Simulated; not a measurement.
# Gd2Fe2S6, PBE: a self-consistent calculation at fixed positions

Program: an electronic-structure code (development build), plane waves with its own PAW datasets. The cell is a known structure type with other elements put in, then strained and with its atoms displaced. It was generated, and needn't be a real material.

## Input

Lengths are in Å, energies in eV and positions fractional. Keys for the starting density, mixing and convergence are left out.

```yaml
crystal:
  lattice:
    - [3.744911, 0.000611, -4.2e-05]
    - [1.871523, -5.718358, -0.002931]
    - [9.5e-05, -0.004369, -8.586463]
  atoms:
    - { symbol: Gd, position: [0.804, 0.484953, 0.751471] }
    - { symbol: Gd, position: [0.246718, 0.491718, 0.24872] }
    - { symbol: Fe, position: [0.985652, 0.992024, 0.007945] }
    - { symbol: Fe, position: [0.010914, 0.021377, 0.501526] }
    - { symbol: S, position: [0.380314, 0.280233, 0.950151] }
    - { symbol: S, position: [0.654565, 0.725984, 0.446115] }
    - { symbol: S, position: [0.652034, 0.724224, 0.06044] }
    - { symbol: S, position: [0.371479, 0.283982, 0.558519] }
    - { symbol: S, position: [0.084627, 0.831345, 0.748652] }
    - { symbol: S, position: [0.922459, 0.161481, 0.246776] }
kpoints:
  mp_grid: { grid: [5, 3, 2], shift: [0.0, 0.0, 0.5] }
magnetization:
  spin_polarized: false
scf:
  occupations: { method: fermi_dirac }
  lower_state_search: "off"
hamiltonian:
  pseudopotentials: { kind: paw }
  xc: pbe
basis:
  ecutwfc: 420
```

## Result

- Free energy: -33033.6644 eV per cell, -3303.3664 eV per atom (its zero depends on the PAW datasets)
- Energy extrapolated to zero smearing: -33032.7968 eV per cell
- Valence electrons: 104
- k-points at the start of the run: 15
- Spin: not polarised

Electrons near each atom are the smooth valence density's integral over a sphere (radii in Å: Gd 1.40, Fe 1.40, S 1.32). The spheres may overlap, only waves up to 11 Å⁻¹ are summed, and the values aren't ionic charges.

| Atom | Electrons |
|---|---|
| Gd 1 | 15.91 |
| Gd 2 | 15.91 |
| Fe 3 | 15.63 |
| Fe 4 | 15.57 |
| S 5 | 5.32 |
| S 6 | 5.26 |
| S 7 | 5.31 |
| S 8 | 5.35 |
| S 9 | 5.35 |
| S 10 | 5.46 |

Long-wave Fourier components of the smooth valence density, as its integral over the cell times exp(-iG·r), in electrons:

| h k l | d, Å | Re | Im |
|---|---|---|---|
| 0 0 1 | 8.586 | 0.35 | -0.79 |
| 0 1 0 | 5.719 | 0.06 | -3.20 |
| 0 1 1 | 4.762 | -1.11 | 1.44 |
| 0 1 -1 | 4.757 | 0.95 | 3.00 |
| 0 0 2 | 4.293 | 4.04 | -2.38 |
| 1 0 0 | 3.559 | 26.1 | 0.27 |
| 1 1 0 | 3.559 | 17.8 | 0.56 |
| 0 1 2 | 3.435 | 42.4 | -0.91 |
| 0 1 -2 | 3.432 | 42.5 | 1.89 |
| 1 0 -1 | 3.288 | 15.6 | -0.79 |
| 1 1 1 | 3.288 | 16.3 | 2.16 |
| 1 0 1 | 3.288 | -15.8 | 4.70 |
| 1 1 -1 | 3.287 | -15.8 | 6.12 |
| 0 0 3 | 2.862 | -0.66 | -1.48 |

This state isn't known to be the ground state.
